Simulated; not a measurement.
# Ba4I4Zn2, PBE: a self-consistent calculation at fixed positions

Program: an electronic-structure code (development build), plane waves with its own PAW datasets. The cell is a known structure type with other elements put in, at an estimated volume. It was generated, and needn't be a real material.

## Input

Lengths are in Å, energies in eV and positions fractional. Keys for the starting density, mixing and convergence are left out.

```yaml
crystal:
  lattice:
    - [0.0, 0.0, 7.35882]
    - [7.471745, -3.802168, 3.67941]
    - [7.471745, 3.802168, -3.67941]
  atoms:
    - { symbol: Ba, position: [0.29777, 0.06494, 0.66048] }
    - { symbol: Ba, position: [0.70223, 0.93506, 0.33952] }
    - { symbol: Ba, position: [0.20223, 0.66048, 0.06494] }
    - { symbol: Ba, position: [0.79777, 0.33952, 0.93506] }
    - { symbol: I, position: [0.29336, 0.81765, 0.40437] }
    - { symbol: I, position: [0.70664, 0.18235, 0.59563] }
    - { symbol: I, position: [0.20664, 0.40437, 0.81765] }
    - { symbol: I, position: [0.79336, 0.59563, 0.18235] }
    - { symbol: Zn, position: [0.25, 0.5, 0.5] }
    - { symbol: Zn, position: [0.75, 0.5, 0.5] }
kpoints:
  mp_grid: { grid: [4, 3, 3], shift: [0.0, 0.0, 0.0] }
magnetization:
  spin_polarized: false
scf:
  occupations: { method: cold, width: 0.0329 }
  lower_state_search: "off"
hamiltonian:
  pseudopotentials: { kind: paw }
  xc: pbe
basis:
  ecutwfc: 420
```

## Result

- Free energy: -60493.7282 eV per cell, -6049.3728 eV per atom (its zero depends on the PAW datasets)
- Energy extrapolated to zero smearing: -60493.7282 eV per cell
- Valence electrons: 132
- k-points at the start of the run: 14
- Spin: not polarised

Electrons near each atom are the smooth valence density's integral over a sphere (radii in Å: Ba 1.40, I 1.40, Zn 1.40). The spheres may overlap, only waves up to 11 Å⁻¹ are summed, and the values aren't ionic charges.

| Atom | Electrons |
|---|---|
| Ba 1 | 7.33 |
| Ba 2 | 7.33 |
| Ba 3 | 7.33 |
| Ba 4 | 7.33 |
| I 5 | 15.09 |
| I 6 | 15.09 |
| I 7 | 15.09 |
| I 8 | 15.09 |
| Zn 9 | 11.16 |
| Zn 10 | 11.16 |

Long-wave Fourier components of the smooth valence density, as its integral over the cell times exp(-iG·r), in electrons:

| h k l | d, Å | Re | Im |
|---|---|---|---|
| 0 1 1 | 7.472 | 28.2 | 0.00 |
| 0 1 0 | 6.777 | -28.7 | 0.00 |
| 0 0 1 | 6.777 | -28.7 | 0.00 |
| 1 2 0 | 4.316 | 28.0 | 0.00 |
| 1 -1 -1 | 4.316 | 28.0 | 0.00 |
| 1 0 -2 | 4.316 | -28.0 | 0.00 |
| 1 1 1 | 4.316 | -28.0 | 0.00 |
| 0 2 1 | 4.167 | -18.3 | 0.00 |
| 0 1 2 | 4.167 | -18.3 | 0.00 |
| 0 1 -1 | 3.802 | -38.3 | 0.00 |
| 0 2 2 | 3.736 | -43.8 | 0.00 |
| 2 1 -1 | 3.679 | 46.8 | 0.00 |
| 0 2 0 | 3.389 | 13.3 | 0.00 |
| 0 0 2 | 3.389 | 13.3 | 0.00 |

This state isn't known to be the ground state.
